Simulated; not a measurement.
# SbTe4, a composed functional: a self-consistent calculation at fixed positions

Program: an electronic-structure code (development build), plane waves with its own PAW datasets. The system is an isolated atom, molecule or cluster in a periodic box.

## Input

Lengths are in Å, energies in eV and positions fractional. Keys for the starting density, mixing and convergence are left out.

```yaml
crystal:
  lattice:
    - [11.100746, 0.0, 0.0]
    - [0.0, 11.285611, 0.0]
    - [0.0, 0.0, 10.525315]
  atoms:
    - { symbol: Sb, position: [0.407893969, 0.317089703, 0.391482455] }
    - { symbol: Te, position: [0.408803863, 0.448746718, 0.660005335] }
    - { symbol: Te, position: [0.672229226, 0.542120705, 0.608434725] }
    - { symbol: Te, position: [0.677629678, 0.429277079, 0.339994665] }
    - { symbol: Te, position: [0.322370322, 0.682910297, 0.526958561] }
kpoints:
  mp_grid: { grid: [1, 1, 1], shift: [0.0, 0.0, 0.0] }
magnetization:
  spin_polarized: false
scf:
  occupations: { method: fermi_dirac }
  lower_state_search: "off"
hamiltonian:
  pseudopotentials: { kind: paw }
  xc: { exchange: { b88: 0.26, pbe: 0.74 }, correlation: pbe }
basis:
  ecutwfc: 420
```

## Result

- Free energy: -34427.1563 eV per cell, -6885.4313 eV per atom (its zero depends on the PAW datasets)
- Energy extrapolated to zero smearing: -34426.9893 eV per cell
- Valence electrons: 79
- k-points at the start of the run: 1
- Spin: not polarised

Electrons near each atom are the smooth valence density's integral over a sphere (radii in Å: Sb 1.40, Te 1.40). The spheres may overlap, only waves up to 11 Å⁻¹ are summed, and the values aren't ionic charges.

| Atom | Electrons |
|---|---|
| Sb 1 | 12.77 |
| Te 2 | 13.82 |
| Te 3 | 13.86 |
| Te 4 | 13.86 |
| Te 5 | 13.86 |

Long-wave Fourier components of the smooth valence density, as its integral over the cell times exp(-iG·r), in electrons:

| h k l | d, Å | Re | Im |
|---|---|---|---|
| 0 1 0 | 11.286 | -55.1 | -6.27 |
| 1 0 0 | 11.101 | -45.2 | -2.55 |
| 0 0 1 | 10.525 | -54.1 | 3.16 |
| 1 1 0 | 7.914 | 36.4 | 0.97 |
| 1 -1 0 | 7.914 | 26.1 | -17.5 |
| 0 1 1 | 7.697 | 21.7 | -7.38 |
| 0 1 -1 | 7.697 | 49.2 | 6.09 |
| 1 0 1 | 7.638 | 37.5 | 2.76 |
| 1 0 -1 | 7.638 | 23.2 | 8.85 |
| 1 1 1 | 6.325 | -24.8 | 3.51 |
| 1 1 -1 | 6.325 | -25.4 | -3.82 |
| 1 -1 1 | 6.325 | -28.5 | 16.8 |
| 1 -1 -1 | 6.325 | 0.08 | -0.34 |
| 0 2 0 | 5.643 | 13.4 | 10.8 |

This state isn't known to be the ground state.
